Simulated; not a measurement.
# Ti2P, Hartree-Fock: a self-consistent calculation at fixed positions

Program: an electronic-structure code (development build), plane waves with its own PAW datasets. The cell is a known structure type with other elements put in, at an estimated volume. It was generated, and needn't be a real material.

## Input

Lengths are in Å, energies in eV and positions fractional. Keys for the starting density, mixing and convergence are left out.

```yaml
crystal:
  lattice:
    - [0.0, 2.78872365, 2.78872365]
    - [2.78872365, 0.0, 2.78872365]
    - [2.78872365, 2.78872365, 0.0]
  atoms:
    - { symbol: Ti, position: [0.25, 0.25, 0.25], spin: 1.0 }
    - { symbol: Ti, position: [0.75, 0.75, 0.75], spin: -1.0 }
    - { symbol: P, position: [0.0, 0.0, 0.0] }
kpoints:
  mp_grid: { grid: [6, 6, 6], shift: [0, 0, 0] }
magnetization:
  spin_polarized: true
scf:
  occupations: { method: fermi_dirac }
hamiltonian:
  pseudopotentials: { kind: paw }
  xc: hf
basis:
  ecutwfc: 420
```

## Result

- Free energy: -5692.9311 eV per cell, -1897.6437 eV per atom (its zero depends on the PAW datasets)
- Energy extrapolated to zero smearing: -5692.9301 eV per cell
- Valence electrons: 29
- k-points at the start of the run: 16
- Spin: collinear
- Total spin moment of the cell: about 0.0 μB

Electrons near each atom are the smooth valence density's integral over a sphere (radii in Å: Ti 1.40, P 1.39). The spheres may overlap, only waves up to 11 Å⁻¹ are summed, and the values aren't ionic charges. The spin moments are the program's own, from other spheres that don't overlap.

| Atom | Electrons | Spin moment, μB |
|---|---|---|
| Ti 1 | 11.36 | 1.39 |
| Ti 2 | 11.36 | -1.40 |
| P 3 | 5.56 | 0.00 |

Long-wave Fourier components of the smooth valence density, as its integral over the cell times exp(-iG·r), in electrons:

| h k l | d, Å | Re | Im |
|---|---|---|---|
| 0 0 1 | 3.220 | 2.20 | 0.00 |
| 0 1 0 | 3.220 | 2.20 | 0.00 |
| 1 0 0 | 3.220 | 2.20 | 0.00 |
| 1 1 1 | 3.220 | 2.20 | 0.00 |
| 0 1 1 | 2.789 | -12.2 | 0.00 |
| 1 0 1 | 2.789 | -12.2 | 0.00 |
| 1 1 0 | 2.789 | -12.2 | 0.00 |
| 0 1 -1 | 1.972 | 9.81 | 0.00 |
| 1 0 -1 | 1.972 | 9.81 | 0.00 |
| 1 1 2 | 1.972 | 9.81 | 0.00 |
| 1 2 1 | 1.972 | 9.81 | 0.00 |
| 1 -1 0 | 1.972 | 9.81 | 0.00 |
| 2 1 1 | 1.972 | 9.81 | 0.00 |
| 0 1 2 | 1.682 | -0.18 | 0.00 |

This state isn't known to be the ground state.
